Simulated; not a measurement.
# Sc2La2Si2, revPBE: a self-consistent calculation at fixed positions

Program: an electronic-structure code (development build), plane waves with its own PAW datasets. The cell is a known structure type with other elements put in, then strained and with its atoms displaced. It was generated, and needn't be a real material.

## Input

Lengths are in Å, energies in eV and positions fractional. Keys for the starting density, mixing and convergence are left out.

```yaml
crystal:
  lattice:
    - [0.022304, 4.357343, 0.039725]
    - [4.402134, 0.022304, 0.005456]
    - [2.202197, 2.116848, -8.004987]
  atoms:
    - { symbol: Sc, position: [0.480564, 0.033488, 0.001805] }
    - { symbol: Sc, position: [0.958866, 0.495969, 0.014979] }
    - { symbol: La, position: [0.293551, 0.294196, 0.351978] }
    - { symbol: La, position: [0.674274, 0.676598, 0.657754] }
    - { symbol: Si, position: [0.136766, 0.112835, 0.761982] }
    - { symbol: Si, position: [0.810152, 0.872677, 0.271084] }
kpoints:
  mp_grid: { grid: [4, 4, 3], shift: [0.0, 0.0, 0.0] }
magnetization:
  spin_polarized: false
scf:
  occupations: { method: cold, width: 0.2858 }
  lower_state_search: "off"
hamiltonian:
  pseudopotentials: { kind: paw }
  xc: revpbe
basis:
  ecutwfc: 420
```

## Result

- Free energy: -18071.1251 eV per cell, -3011.8542 eV per atom (its zero depends on the PAW datasets)
- Energy extrapolated to zero smearing: -18071.0880 eV per cell
- Valence electrons: 52
- k-points at the start of the run: 26
- Spin: not polarised

Electrons near each atom are the smooth valence density's integral over a sphere (radii in Å: Sc 1.40, La 1.40, Si 1.40). The spheres may overlap, only waves up to 11 Å⁻¹ are summed, and the values aren't ionic charges.

| Atom | Electrons |
|---|---|
| Sc 1 | 9.52 |
| Sc 2 | 9.49 |
| La 3 | 8.24 |
| La 4 | 8.22 |
| Si 5 | 3.26 |
| Si 6 | 3.27 |

Long-wave Fourier components of the smooth valence density, as its integral over the cell times exp(-iG·r), in electrons:

| h k l | d, Å | Re | Im |
|---|---|---|---|
| 0 0 1 | 8.027 | 9.06 | -0.71 |
| 0 1 0 | 4.248 | -1.51 | -2.16 |
| 0 1 1 | 4.243 | -4.34 | -1.83 |
| 1 0 0 | 4.224 | -2.63 | 0.97 |
| 1 0 1 | 4.185 | -3.30 | 0.16 |
| 0 0 2 | 4.013 | 7.16 | -0.48 |
| 1 0 -1 | 3.409 | 6.32 | 1.96 |
| 0 1 -1 | 3.403 | 7.07 | -1.38 |
| 0 1 2 | 3.396 | 7.16 | 0.24 |
| 1 0 2 | 3.349 | 7.78 | 0.24 |
| 1 1 1 | 3.112 | -2.18 | 1.01 |
| 1 -1 0 | 3.081 | -1.69 | -3.19 |
| 1 1 0 | 2.916 | -17.8 | -2.31 |
| 1 1 2 | 2.888 | -14.6 | -0.28 |

This state isn't known to be the ground state.
